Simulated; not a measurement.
# O6BiYBa2, a composed functional: a self-consistent calculation at fixed positions

Program: an electronic-structure code (development build), plane waves with its own PAW datasets. The cell is a known structure type with other elements put in, then strained and with its atoms displaced. It was generated, and needn't be a real material.

## Input

Lengths are in Å, energies in eV and positions fractional. Keys for the starting density, mixing and convergence are left out.

```yaml
crystal:
  lattice:
    - [-0.03034, 6.18616, -0.003445]
    - [6.073918, -0.03034, -0.015763]
    - [3.032968, 3.080353, -4.378825]
  atoms:
    - { symbol: O, position: [0.288023, 0.259676, 0.974764] }
    - { symbol: O, position: [0.250507, 0.727907, 0.996324] }
    - { symbol: O, position: [0.742592, 0.763056, 0.979765] }
    - { symbol: O, position: [0.751648, 0.264662, 0.006337] }
    - { symbol: Bi, position: [0.505581, 0.481884, 0.998072] }
    - { symbol: O, position: [0.280235, 0.256617, 0.460371] }
    - { symbol: O, position: [0.740884, 0.734052, 0.535625] }
    - { symbol: "Y", position: [0.000938, 0.001351, 0.001496] }
    - { symbol: Ba, position: [0.77684, 0.253697, 0.487375] }
    - { symbol: Ba, position: [0.243414, 0.758856, 0.504118] }
kpoints:
  mp_grid: { grid: [2, 2, 3], shift: [0, 0, 0] }
magnetization:
  spin_polarized: false
scf:
  occupations: { method: cold, width: 0.0198 }
hamiltonian:
  pseudopotentials: { kind: paw }
  xc:
    exchange: hjs_pbesol
    correlation: pbesol
    exx: { coeff: 0.306, omega: 0.277 }
basis:
  ecutwfc: 420
```

## Result

The hybrid ran on the mesh above. Its free energy and density were then corrected to a 4×4×4 mesh, by adding the change that a PBEsol run showed between the two meshes.

- Free energy: -31292.0915 eV per cell, -3129.2091 eV per atom (its zero depends on the PAW datasets)
- Valence electrons: 82
- k-points at the start of the run: 8
- Spin: not polarised

Electrons near each atom are the smooth valence density's integral over a sphere (radii in Å: O 0.95, Bi 1.40, Y 1.40, Ba 1.40). The spheres may overlap, only waves up to 11 Å⁻¹ are summed, and the values aren't ionic charges.

| Atom | Electrons |
|---|---|
| O 1 | 5.74 |
| O 2 | 5.66 |
| O 3 | 5.67 |
| O 4 | 5.73 |
| Bi 5 | 13.33 |
| O 6 | 5.70 |
| O 7 | 5.71 |
| Y 8 | 8.96 |
| Ba 9 | 7.30 |
| Ba 10 | 7.29 |

Long-wave Fourier components of the smooth valence density, as the integral over the cell of the density times exp(-iG·r), in electrons:

| h k l | d, Å | Re | Im |
|---|---|---|---|
| 1 0 1 | 5.052 | -6.32 | 0.15 |
| 1 0 0 | 5.046 | -4.93 | 0.51 |
| 0 1 1 | 4.999 | -7.34 | -1.53 |
| 0 1 0 | 4.975 | -5.01 | -1.32 |
| 0 0 1 | 4.369 | 17.4 | 1.08 |
| 1 -1 0 | 4.356 | 17.0 | -2.23 |
| 1 1 1 | 4.313 | 17.0 | 1.72 |
| 2 0 1 | 3.093 | 11.4 | -1.76 |
| 1 -1 -1 | 3.089 | 11.3 | -1.93 |
| 1 -1 1 | 3.080 | 11.1 | 1.12 |
| 1 1 2 | 3.076 | 11.4 | -0.72 |
| 1 1 0 | 3.062 | 11.3 | 1.87 |
| 0 2 1 | 3.037 | 10.9 | 1.68 |
| 2 -1 0 | 2.639 | -6.26 | 1.80 |

This state isn't known to be the ground state.
